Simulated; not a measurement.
# BaTiO3, r2SCAN50: a self-consistent calculation at fixed positions

Program: an electronic-structure code (development build), plane waves with its own PAW datasets. The cell matches entry 9014627 of the Crystallography Open Database, at 1.045 times its volume per atom.

## Input

Lengths are in Å, energies in eV and positions fractional. Keys for the starting density, mixing and convergence are left out.

```yaml
crystal:
  lattice:
    - [-4.03942145, 0.0, 0.0]
    - [0.0, -2.87740027, 2.88724361]
    - [0.0, 2.87740027, 2.88724361]
  atoms:
    - { symbol: Ba, position: [0.0, 0.0, 0.0], spin: 0.0 }
    - { symbol: Ti, position: [0.5, 0.5143, 0.5143], spin: 1.0 }
    - { symbol: O, position: [0.0, 0.489, 0.489], spin: 0.0 }
    - { symbol: O, position: [0.5, 0.99223, 0.50443], spin: 0.0 }
    - { symbol: O, position: [0.5, 0.50443, 0.99223], spin: 0.0 }
kpoints:
  mp_grid: { grid: [3, 3, 3], shift: [0, 0, 0] }
magnetization:
  spin_polarized: true
scf:
  occupations: { method: fermi_dirac }
hamiltonian:
  pseudopotentials: { kind: paw }
  xc: r2scan50
basis:
  ecutwfc: 500
```

## Result

The hybrid ran on the mesh above. Its free energy and density were then corrected to a 5×5×5 mesh, by adding the change that an r2SCAN run showed between the two meshes.

- Free energy: -10179.1417 eV per cell, -2035.8283 eV per atom (its zero depends on the PAW datasets)
- Valence electrons: 40
- k-points at the start of the run: 8
- Spin: collinear, with every site's spin moment under 0.01 μB

Electrons near each atom are the smooth valence density's integral over a sphere (radii in Å: Ba 1.40, Ti 1.40, O 0.95). The spheres may overlap, only waves up to 11 Å⁻¹ are summed, and the values aren't ionic charges.

| Atom | Electrons |
|---|---|
| Ba 1 | 7.37 |
| Ti 2 | 11.29 |
| O 3 | 5.77 |
| O 4 | 5.77 |
| O 5 | 5.77 |

Long-wave Fourier components of the smooth valence density, as its integral over the cell times exp(-iG·r), in electrons:

| h k l | d, Å | Re | Im |
|---|---|---|---|
| 0 0 1 | 4.076 | -8.40 | 0.82 |
| 0 1 0 | 4.076 | -8.40 | 0.82 |
| 1 0 0 | 4.039 | -8.43 | 0.00 |
| 0 1 1 | 2.887 | 5.29 | -0.82 |
| 0 1 -1 | 2.877 | 5.44 | 0.00 |
| 1 0 1 | 2.869 | 5.37 | -1.28 |
| 1 0 -1 | 2.869 | 5.37 | 1.28 |
| 1 1 0 | 2.869 | 5.37 | -1.28 |
| 1 -1 0 | 2.869 | 5.37 | 1.28 |
| 1 1 1 | 2.349 | 7.53 | 1.71 |
| 1 -1 -1 | 2.349 | 7.53 | -1.71 |
| 1 1 -1 | 2.344 | 7.44 | 0.00 |
| 1 -1 1 | 2.344 | 7.44 | 0.00 |
| 0 0 2 | 2.038 | 15.1 | -0.27 |

This state isn't known to be the ground state. A hybrid can settle in a wrong state on a partly filled d or f shell, so these values are doubtful.
